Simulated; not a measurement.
# LuSe6RuBa2, PBE: a self-consistent calculation at fixed positions

Program: an electronic-structure code (development build), plane waves with its own PAW datasets. The cell is a known structure type with other elements put in, then strained and with its atoms displaced. It was generated, and needn't be a real material.

## Input

Lengths are in Å, energies in eV and positions fractional. Keys for the starting density, mixing and convergence are left out.

```yaml
crystal:
  lattice:
    - [0.026522, 4.848338, 4.830325]
    - [4.862975, 0.023644, 4.833202]
    - [4.897204, 4.885444, -0.010585]
  atoms:
    - { symbol: Lu, position: [0.001436, 0.995662, 0.006863] }
    - { symbol: Se, position: [0.745792, 0.257506, 0.262236] }
    - { symbol: Se, position: [0.258658, 0.73605, 0.264033] }
    - { symbol: Se, position: [0.273075, 0.740443, 0.734562] }
    - { symbol: Se, position: [0.740546, 0.264505, 0.730471] }
    - { symbol: Se, position: [0.258547, 0.26049, 0.738547] }
    - { symbol: Se, position: [0.730166, 0.742801, 0.268579] }
    - { symbol: Ru, position: [0.499006, 0.499723, 0.491668] }
    - { symbol: Ba, position: [0.254784, 0.243859, 0.254883] }
    - { symbol: Ba, position: [0.753488, 0.759406, 0.741827] }
kpoints:
  mp_grid: { grid: [3, 3, 3], shift: [0.5, 0.5, 0.5] }
magnetization:
  spin_polarized: false
scf:
  occupations: { method: fermi_dirac, width: 0.0937 }
  lower_state_search: "off"
hamiltonian:
  pseudopotentials: { kind: paw }
  xc: pbe
basis:
  ecutwfc: 420
```

## Result

- Free energy: -65333.8820 eV per cell, -6533.3882 eV per atom (its zero depends on the PAW datasets)
- Energy extrapolated to zero smearing: -65333.7360 eV per cell
- Valence electrons: 157
- k-points at the start of the run: 14
- Spin: not polarised

Electrons near each atom are the smooth valence density's integral over a sphere (radii in Å: Lu 1.40, Se 1.40, Ru 1.40, Ba 1.40). The spheres may overlap, only waves up to 11 Å⁻¹ are summed, and the values aren't ionic charges.

| Atom | Electrons |
|---|---|
| Lu 1 | 23.43 |
| Se 2 | 15.34 |
| Se 3 | 15.37 |
| Se 4 | 15.27 |
| Se 5 | 15.28 |
| Se 6 | 15.31 |
| Se 7 | 15.34 |
| Ru 8 | 15.92 |
| Ba 9 | 7.35 |
| Ba 10 | 7.35 |

Long-wave Fourier components of the smooth valence density, as its integral over the cell times exp(-iG·r), in electrons:

| h k l | d, Å | Re | Im |
|---|---|---|---|
| 0 0 1 | 5.635 | -0.30 | -1.67 |
| 1 1 1 | 5.619 | 3.32 | -1.34 |
| 0 1 0 | 5.583 | 3.46 | 0.57 |
| 1 0 0 | 5.578 | 1.79 | -0.23 |
| 0 1 1 | 4.867 | 49.0 | -0.55 |
| 1 0 1 | 4.855 | 49.1 | -1.67 |
| 1 1 0 | 4.837 | 49.0 | -1.15 |
| 1 1 2 | 3.459 | 14.6 | -0.70 |
| 1 0 -1 | 3.433 | 14.8 | -0.25 |
| 0 1 -1 | 3.431 | 14.6 | 0.66 |
| 1 2 1 | 3.428 | 14.2 | 1.83 |
| 2 1 1 | 3.422 | 14.2 | -4.13 |
| 1 -1 0 | 3.416 | 14.4 | 1.76 |
| 0 1 2 | 2.944 | 7.09 | -1.84 |

This state isn't known to be the ground state.
